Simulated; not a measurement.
# KBrO3Ga2Ti2Fe4, a composed functional: a self-consistent calculation at fixed positions

Program: an electronic-structure code (development build), plane waves with its own PAW datasets. The cell is a stack of two films. It was generated, and needn't be a real material.

## Input

Lengths are in Å, energies in eV and positions fractional. Keys for the starting density, mixing and convergence are left out.

```yaml
crystal:
  lattice:
    - [4.253137, -0.00025, 0.006152]
    - [0.15262, 5.045088, 0.134242]
    - [0.013494, 0.245101, 9.109839]
  atoms:
    - { symbol: K, position: [0.603264, 0.130765, 0.272727] }
    - { symbol: Br, position: [0.095851, 0.597755, 0.090821] }
    - { symbol: O, position: [0.157796, 0.203241, 0.130194] }
    - { symbol: O, position: [0.208481, 0.746648, 0.331102] }
    - { symbol: O, position: [0.747745, 0.687637, 0.11173] }
    - { symbol: Ga, position: [0.130495, 0.396363, 0.60675] }
    - { symbol: Ga, position: [0.64106, 0.905598, 0.840002] }
    - { symbol: Ti, position: [0.144784, 0.922503, 0.607859] }
    - { symbol: Ti, position: [0.670152, 0.377679, 0.866091] }
    - { symbol: Fe, position: [0.669437, 0.630946, 0.588391] }
    - { symbol: Fe, position: [0.16949, 0.157783, 0.848507] }
    - { symbol: Fe, position: [0.661875, 0.139331, 0.599049] }
    - { symbol: Fe, position: [0.136118, 0.628173, 0.831033] }
kpoints:
  mp_grid: { grid: [4, 4, 2], shift: [0.0, 0.5, 0.5] }
magnetization:
  spin_polarized: false
scf:
  occupations: { method: fermi_dirac }
  lower_state_search: "off"
hamiltonian:
  pseudopotentials: { kind: paw }
  xc:
    exchange: { pbe: { weight: 1.0, kappa: 0.675, mu: 0.2043 } }
    correlation: pbe
basis:
  ecutwfc: 420
```

## Result

- Free energy: -36421.6617 eV per cell, -2801.6663 eV per atom (its zero depends on the PAW datasets)
- Energy extrapolated to zero smearing: -36421.4211 eV per cell
- Valence electrons: 148
- k-points at the start of the run: 16
- Spin: not polarised

Electrons near each atom are the smooth valence density's integral over a sphere (radii in Å: K 1.40, Br 1.40, O 0.95, Ga 1.40, Ti 1.40, Fe 1.40). The spheres may overlap, only waves up to 11 Å⁻¹ are summed, and the values aren't ionic charges.

| Atom | Electrons |
|---|---|
| K 1 | 7.95 |
| Br 2 | 7.31 |
| O 3 | 5.45 |
| O 4 | 5.33 |
| O 5 | 5.85 |
| Ga 6 | 12.65 |
| Ga 7 | 12.52 |
| Ti 8 | 11.34 |
| Ti 9 | 11.23 |
| Fe 10 | 15.73 |
| Fe 11 | 16.06 |
| Fe 12 | 16.03 |
| Fe 13 | 16.27 |

Long-wave Fourier components of the smooth valence density, as its integral over the cell times exp(-iG·r), in electrons:

| h k l | d, Å | Re | Im |
|---|---|---|---|
| 0 0 1 | 9.100 | -3.88 | 51.8 |
| 0 1 0 | 5.040 | -0.24 | -1.93 |
| 0 0 2 | 4.550 | -9.73 | -9.21 |
| 0 1 1 | 4.512 | 0.36 | -2.49 |
| 0 1 -1 | 4.312 | -5.98 | 1.29 |
| 1 0 0 | 4.251 | 5.97 | -0.30 |
| 1 0 1 | 3.854 | 7.54 | -4.00 |
| 1 0 -1 | 3.850 | 6.94 | -12.9 |
| 0 1 2 | 3.471 | -8.75 | 5.75 |
| 1 1 0 | 3.299 | -12.9 | 4.45 |
| 0 1 -2 | 3.291 | -5.08 | -4.13 |
| 1 -1 0 | 3.202 | -6.74 | 0.06 |
| 1 1 1 | 3.138 | -6.82 | -6.47 |
| 1 0 2 | 3.108 | 11.7 | 7.26 |

This state isn't known to be the ground state.
